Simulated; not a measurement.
# O6CoSr2Ru, PBEsol +U: a self-consistent calculation at fixed positions

Program: an electronic-structure code (development build), plane waves with its own PAW datasets. The cell is a known structure type with other elements put in, at an estimated volume. It was generated, and needn't be a real material.

## Input

Lengths are in Å, energies in eV and positions fractional. Keys for the starting density, mixing and convergence are left out.

```yaml
crystal:
  lattice:
    - [0.0, 5.58059973, 0.0]
    - [5.58059973, 0.0, 0.0]
    - [2.79029986, 2.79029986, -3.97328137]
  atoms:
    - { symbol: O, position: [0.227, 0.289, 0.0] }
    - { symbol: O, position: [0.289, 0.773, 0.0] }
    - { symbol: O, position: [0.773, 0.711, 0.0] }
    - { symbol: O, position: [0.711, 0.227, 0.0] }
    - { symbol: O, position: [0.255, 0.255, 0.49] }
    - { symbol: O, position: [0.745, 0.745, 0.51] }
    - { symbol: Co, position: [0.5, 0.5, 0.0], spin: 2.25 }
    - { symbol: Sr, position: [0.75, 0.25, 0.5] }
    - { symbol: Sr, position: [0.25, 0.75, 0.5] }
    - { symbol: Ru, position: [0.0, 0.0, 0.0], spin: 1.5 }
kpoints:
  mp_grid: { grid: [4, 4, 5], shift: [0.5, 0.5, 0.5] }
magnetization:
  spin_polarized: true
scf:
  occupations: { method: fermi_dirac }
hamiltonian:
  pseudopotentials: { kind: paw }
  xc: pbesol
  hubbard:
    projectors: all-electron-atomic
    sites: [{ species: Co, l: d, u_eff: 4.71 }]
basis:
  ecutwfc: 420
```

## Result

- Free energy: -21258.9933 eV per cell, -2125.8993 eV per atom (its zero depends on the PAW datasets)
- Energy extrapolated to zero smearing: -21258.9218 eV per cell
- Valence electrons: 89
- k-points at the start of the run: 40
- Spin: collinear
- Total spin moment of the cell: about 5.0 μB

Electrons near each atom are the smooth valence density's integral over a sphere (radii in Å: O 0.95, Co 1.39, Sr 1.40, Ru 1.40). The spheres may overlap, only waves up to 11 Å⁻¹ are summed, and the values aren't ionic charges. The spin moments are the program's own, from other spheres that don't overlap.

| Atom | Electrons | Spin moment, μB |
|---|---|---|
| O 1 | 5.62 | 0.10 |
| O 2 | 5.62 | 0.09 |
| O 3 | 5.62 | 0.10 |
| O 4 | 5.62 | 0.09 |
| O 5 | 5.62 | 0.14 |
| O 6 | 5.62 | 0.14 |
| Co 7 | 17.47 | 2.20 |
| Sr 8 | 8.04 | 0.01 |
| Sr 9 | 8.04 | 0.01 |
| Ru 10 | 15.30 | 1.37 |

Eigenvalues of the Hubbard occupation matrices (spin up; spin down):

- Co 7 3d: 0.89 0.93 1.00 1.00 1.00; 0.15 0.31 0.33 0.94 0.95

Long-wave Fourier components of the smooth valence density, as the integral over the cell of the density times exp(-iG·r), in electrons:

| h k l | d, Å | Re | Im |
|---|---|---|---|
| 0 1 0 | 4.567 | -3.54 | 0.00 |
| 1 0 0 | 4.567 | -3.53 | 0.00 |
| 0 1 1 | 4.567 | -3.52 | 0.00 |
| 1 0 1 | 4.567 | -3.52 | 0.00 |
| 0 0 1 | 3.973 | 23.4 | 0.00 |
| 1 1 1 | 3.946 | 22.6 | 0.00 |
| 1 -1 0 | 3.946 | 22.6 | 0.00 |
| 1 1 0 | 2.800 | 20.1 | 0.00 |
| 1 1 2 | 2.800 | 20.1 | 0.00 |
| 1 -1 1 | 2.800 | 20.1 | 0.00 |
| 1 -1 -1 | 2.800 | 20.1 | 0.00 |
| 0 2 1 | 2.790 | 22.0 | 0.00 |
| 2 0 1 | 2.790 | 22.0 | 0.00 |
| 0 1 -1 | 2.393 | -3.55 | 0.00 |

This state isn't known to be the ground state.
